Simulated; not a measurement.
# Sb4Pd2Nd2, PBE: a self-consistent calculation at fixed positions

Program: an electronic-structure code (development build), plane waves with its own PAW datasets. The cell matches entry 1526716 of the Crystallography Open Database, at 0.987 times its volume per atom.

## Input

Lengths are in Å, energies in eV and positions fractional. Keys for the starting density, mixing and convergence are left out.

```yaml
crystal:
  lattice:
    - [4.41989057, 0.0, 0.0]
    - [0.0, 4.41989057, 0.0]
    - [0.0, 0.0, 9.6593523]
  atoms:
    - { symbol: Sb, position: [0.75, 0.25, 0.5], spin: 0.0 }
    - { symbol: Sb, position: [0.25, 0.75, 0.5], spin: 0.0 }
    - { symbol: Pd, position: [0.75, 0.25, 0.0], spin: 1.0 }
    - { symbol: Pd, position: [0.25, 0.75, 0.0], spin: -1.0 }
    - { symbol: Nd, position: [0.25, 0.25, 0.2546], spin: 3.0 }
    - { symbol: Nd, position: [0.75, 0.75, 0.7454], spin: -3.0 }
    - { symbol: Sb, position: [0.25, 0.25, 0.6545], spin: 0.0 }
    - { symbol: Sb, position: [0.75, 0.75, 0.3455], spin: 0.0 }
kpoints:
  mp_grid: { grid: [4, 4, 2], shift: [0.0, 0.0, 0.0] }
magnetization:
  spin_polarized: true
scf:
  occupations: { method: fermi_dirac }
hamiltonian:
  pseudopotentials: { kind: paw }
  xc: pbe
basis:
  ecutwfc: 420
```

## Result

- Free energy: -54541.1063 eV per cell, -6817.6383 eV per atom (its zero depends on the PAW datasets)
- Energy extrapolated to zero smearing: -54540.8995 eV per cell
- Valence electrons: 124
- k-points at the start of the run: 20 (the crystal's symmetry wasn't imposed)
- Spin: collinear
- Total spin moment of the cell: about 0.0 μB

Electrons near each atom are the smooth valence density's integral over a sphere (radii in Å: Sb 1.40, Pd 1.40, Nd 1.40). The spheres may overlap, only waves up to 11 Å⁻¹ are summed, and the values aren't ionic charges. The spin moments are the program's own, from other spheres that don't overlap.

| Atom | Electrons | Spin moment, μB |
|---|---|---|
| Sb 1 | 13.61 | 0.00 |
| Sb 2 | 13.61 | 0.00 |
| Pd 3 | 16.99 | 0.00 |
| Pd 4 | 16.99 | 0.00 |
| Nd 5 | 11.63 | 3.34 |
| Nd 6 | 11.63 | -3.34 |
| Sb 7 | 13.48 | 0.01 |
| Sb 8 | 13.48 | -0.01 |

Long-wave Fourier components of the smooth valence density, as its integral over the cell times exp(-iG·r), in electrons:

| h k l | d, Å | Re | Im |
|---|---|---|---|
| 0 0 1 | 9.659 | -10.3 | 0.00 |
| 0 0 2 | 4.830 | 25.4 | 0.00 |
| 0 1 1 | 4.019 | 0.24 | 0.00 |
| 0 1 -1 | 4.019 | -0.24 | 0.00 |
| 1 0 1 | 4.019 | 0.24 | 0.00 |
| 1 0 -1 | 4.019 | -0.24 | 0.00 |
| 0 1 2 | 3.261 | -16.6 | 0.00 |
| 0 1 -2 | 3.261 | 16.6 | 0.00 |
| 1 0 2 | 3.261 | -16.6 | 0.00 |
| 1 0 -2 | 3.261 | 16.6 | 0.00 |
| 0 0 3 | 3.220 | 25.5 | 0.00 |
| 1 1 0 | 3.125 | 10.1 | 0.00 |
| 1 -1 0 | 3.125 | -10.1 | 0.00 |
| 1 1 1 | 2.974 | 15.8 | 0.00 |

This state isn't known to be the ground state. An open f shell has many self-consistent states, and a run often ends in a higher one.
